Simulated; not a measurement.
# V2Na2O4, r2SCAN +U: a self-consistent calculation at fixed positions

Program: an electronic-structure code (development build), plane waves with its own PAW datasets. The cell is a known structure type with other elements put in, at an estimated volume. It was generated, and needn't be a real material.

## Input

Lengths are in Å, energies in eV and positions fractional. Keys for the starting density, mixing and convergence are left out.

```yaml
crystal:
  lattice:
    - [1.504332, 2.605578, 0.0]
    - [-1.504332, 2.605578, 0.0]
    - [0.0, -3.474098, 10.959794]
  atoms:
    - { symbol: V, position: [0.5, 0.5, 0.25], spin: 2.0 }
    - { symbol: V, position: [0.5, 0.5, 0.75], spin: -2.0 }
    - { symbol: Na, position: [0.0, 0.0, 0.0], spin: 0.0 }
    - { symbol: Na, position: [0.0, 0.0, 0.5], spin: 0.0 }
    - { symbol: O, position: [0.235, 0.235, 0.3525], spin: 0.0 }
    - { symbol: O, position: [0.235, 0.235, 0.8525], spin: 0.0 }
    - { symbol: O, position: [0.765, 0.765, 0.1475], spin: 0.0 }
    - { symbol: O, position: [0.765, 0.765, 0.6475], spin: 0.0 }
kpoints:
  mp_grid: { grid: [7, 7, 2], shift: [0.5, 0.5, 0.0] }
magnetization:
  spin_polarized: true
scf:
  occupations: { method: fermi_dirac }
hamiltonian:
  pseudopotentials: { kind: paw }
  xc: r2scan
  hubbard:
    projectors: all-electron-ortho-atomic
    sites: [{ species: V, l: d, u_eff: 2.63 }]
    double_counting: amf
basis:
  ecutwfc: 500
```

## Result

- Free energy: -11096.2514 eV per cell, -1387.0314 eV per atom (its zero depends on the PAW datasets)
- Energy extrapolated to zero smearing: -11096.2514 eV per cell
- Valence electrons: 68
- k-points at the start of the run: 32
- Spin: collinear
- Total spin moment of the cell: about 0.0 μB

Electrons near each atom are the smooth valence density's integral over a sphere (radii in Å: V 1.40, Na 1.40, O 0.95). The spheres may overlap, only waves up to 11 Å⁻¹ are summed, and the values aren't ionic charges. The spin moments are the program's own, from other spheres that don't overlap.

| Atom | Electrons | Spin moment, μB |
|---|---|---|
| V 1 | 12.52 | 1.49 |
| V 2 | 12.52 | -1.49 |
| Na 3 | 8.51 | 0.00 |
| Na 4 | 8.51 | 0.00 |
| O 5 | 5.76 | 0.08 |
| O 6 | 5.76 | -0.08 |
| O 7 | 5.76 | 0.08 |
| O 8 | 5.76 | -0.08 |

Long-wave Fourier components of the smooth valence density, as its integral over the cell times exp(-iG·r), in electrons:

| h k l | d, Å | Re | Im |
|---|---|---|---|
| 0 0 2 | 5.480 | -12.3 | 0.00 |
| 0 0 4 | 2.740 | 13.9 | 0.00 |
| 0 1 0 | 2.574 | -0.58 | 0.00 |
| 1 0 0 | 2.574 | -0.58 | 0.00 |
| 1 1 -2 | 2.574 | -0.58 | 0.00 |
| 0 1 -2 | 2.484 | 11.0 | 0.00 |
| 1 1 0 | 2.484 | 11.0 | 0.00 |
| 1 0 -2 | 2.484 | 11.0 | 0.00 |
| 0 1 2 | 2.201 | 37.0 | 0.00 |
| 1 0 2 | 2.201 | 37.0 | 0.00 |
| 1 1 -4 | 2.201 | 37.0 | 0.00 |
| 0 1 -4 | 2.042 | 4.63 | 0.00 |
| 1 1 2 | 2.042 | 4.63 | 0.00 |
| 1 0 -4 | 2.042 | 4.63 | 0.00 |

This state isn't known to be the ground state.
